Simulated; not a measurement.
# InNSc3, a composed functional: a self-consistent calculation at fixed positions

Program: an electronic-structure code (development build), plane waves with its own PAW datasets. The cell is strained, with displaced atoms. It was generated, and needn't be a real material.

## Input

Lengths are in Å, energies in eV and positions fractional. Keys for the starting density, mixing and convergence are left out.

```yaml
crystal:
  lattice:
    - [4.479373, -0.08581, 0.122075]
    - [-0.08581, 4.395579, 0.001705]
    - [0.122075, 0.001705, 4.365864]
  atoms:
    - { symbol: In, position: [0.079617, 0.025332, 0.057178] }
    - { symbol: "N", position: [0.526055, 0.484748, 0.505866] }
    - { symbol: Sc, position: [0.45669, 0.526578, 0.930834] }
    - { symbol: Sc, position: [0.969448, 0.525772, 0.432328] }
    - { symbol: Sc, position: [0.467448, 0.017596, 0.460989] }
kpoints:
  mp_grid: { grid: [4, 4, 4], shift: [0.5, 0.5, 0.5] }
magnetization:
  spin_polarized: false
scf:
  occupations: { method: fermi_dirac }
  lower_state_search: "off"
hamiltonian:
  pseudopotentials: { kind: paw }
  xc: { exchange: rpbe, correlation: none }
basis:
  ecutwfc: 420
```

## Result

- Free energy: -12262.8710 eV per cell, -2452.5742 eV per atom (its zero depends on the PAW datasets)
- Energy extrapolated to zero smearing: -12262.8140 eV per cell
- Valence electrons: 51
- k-points at the start of the run: 32
- Spin: not polarised

Electrons near each atom are the smooth valence density's integral over a sphere (radii in Å: In 1.40, N 1.02, Sc 1.40). The spheres may overlap, only waves up to 11 Å⁻¹ are summed, and the values aren't ionic charges.

| Atom | Electrons |
|---|---|
| In 1 | 11.92 |
| N 2 | 5.10 |
| Sc 3 | 10.10 |
| Sc 4 | 9.91 |
| Sc 5 | 9.91 |

Long-wave Fourier components of the smooth valence density, as its integral over the cell times exp(-iG·r), in electrons:

| h k l | d, Å | Re | Im |
|---|---|---|---|
| 1 0 0 | 4.472 | -3.38 | -6.48 |
| 0 1 0 | 4.393 | -2.46 | -0.20 |
| 0 0 1 | 4.361 | -2.93 | -5.25 |
| 1 0 1 | 3.212 | 4.34 | -12.2 |
| 1 -1 0 | 3.196 | 4.54 | -5.22 |
| 0 1 1 | 3.099 | 3.90 | -4.59 |
| 0 1 -1 | 3.091 | 5.13 | 4.42 |
| 1 1 0 | 3.075 | 3.23 | -5.12 |
| 1 0 -1 | 3.039 | 4.94 | 0.74 |
| 1 -1 1 | 2.626 | 14.4 | 7.99 |
| 1 1 1 | 2.561 | 15.1 | 1.98 |
| 1 -1 -1 | 2.533 | 19.6 | 0.83 |
| 1 1 -1 | 2.467 | 18.0 | -6.27 |
| 2 0 0 | 2.236 | 18.2 | 0.69 |

This state isn't known to be the ground state.
